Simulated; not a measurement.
# K2Sn2Sb2, PBE: a self-consistent calculation at fixed positions

Program: an electronic-structure code (development build), plane waves with its own PAW datasets. The cell is strained, with displaced atoms. It was generated, and needn't be a real material.

## Input

Lengths are in Å, energies in eV and positions fractional. Keys for the starting density, mixing and convergence are left out.

```yaml
crystal:
  lattice:
    - [2.102219, 3.627383, -0.03266]
    - [-2.129609, 3.643196, -0.032793]
    - [0.000403, -0.114158, 13.238094]
  atoms:
    - { symbol: K, position: [0.321462, 0.342684, 0.697757] }
    - { symbol: K, position: [0.653101, 0.661183, 0.204894] }
    - { symbol: Sn, position: [0.984554, 0.997141, 0.998946] }
    - { symbol: Sn, position: [0.006837, 0.001422, 0.493951] }
    - { symbol: Sb, position: [0.339355, 0.292091, 0.38068] }
    - { symbol: Sb, position: [0.694745, 0.661295, 0.901588] }
kpoints:
  mp_grid: { grid: [5, 5, 2], shift: [0.0, 0.5, 0.5] }
magnetization:
  spin_polarized: false
scf:
  occupations: { method: fermi_dirac }
  lower_state_search: "off"
hamiltonian:
  pseudopotentials: { kind: paw }
  xc: pbe
basis:
  ecutwfc: 420
```

## Result

- Free energy: -28094.3534 eV per cell, -4682.3922 eV per atom (its zero depends on the PAW datasets)
- Energy extrapolated to zero smearing: -28094.3518 eV per cell
- Valence electrons: 76
- k-points at the start of the run: 25
- Spin: not polarised

Electrons near each atom are the smooth valence density's integral over a sphere (radii in Å: K 1.40, Sn 1.40, Sb 1.40). The spheres may overlap, only waves up to 11 Å⁻¹ are summed, and the values aren't ionic charges.

| Atom | Electrons |
|---|---|
| K 1 | 7.83 |
| K 2 | 7.86 |
| Sn 3 | 12.37 |
| Sn 4 | 12.27 |
| Sb 5 | 13.21 |
| Sb 6 | 13.27 |

Long-wave Fourier components of the smooth valence density, as its integral over the cell times exp(-iG·r), in electrons:

| h k l | d, Å | Re | Im |
|---|---|---|---|
| 0 0 1 | 13.236 | 0.85 | -2.04 |
| 0 0 2 | 6.618 | 17.2 | 18.0 |
| 0 0 3 | 4.412 | 4.51 | 1.75 |
| 0 1 0 | 3.669 | 4.56 | -1.01 |
| 1 0 0 | 3.645 | 4.07 | 0.99 |
| 1 1 0 | 3.635 | 0.27 | -0.33 |
| 0 1 -1 | 3.544 | 0.21 | 19.0 |
| 0 1 1 | 3.528 | -4.66 | 15.6 |
| 1 0 -1 | 3.522 | 2.96 | 16.1 |
| 1 1 -1 | 3.521 | 0.27 | -13.6 |
| 1 0 1 | 3.507 | -0.96 | 20.3 |
| 1 1 1 | 3.489 | 0.17 | -13.3 |
| 0 0 4 | 3.309 | 4.09 | 18.8 |
| 0 1 -2 | 3.221 | 19.0 | 4.98 |

This state isn't known to be the ground state.
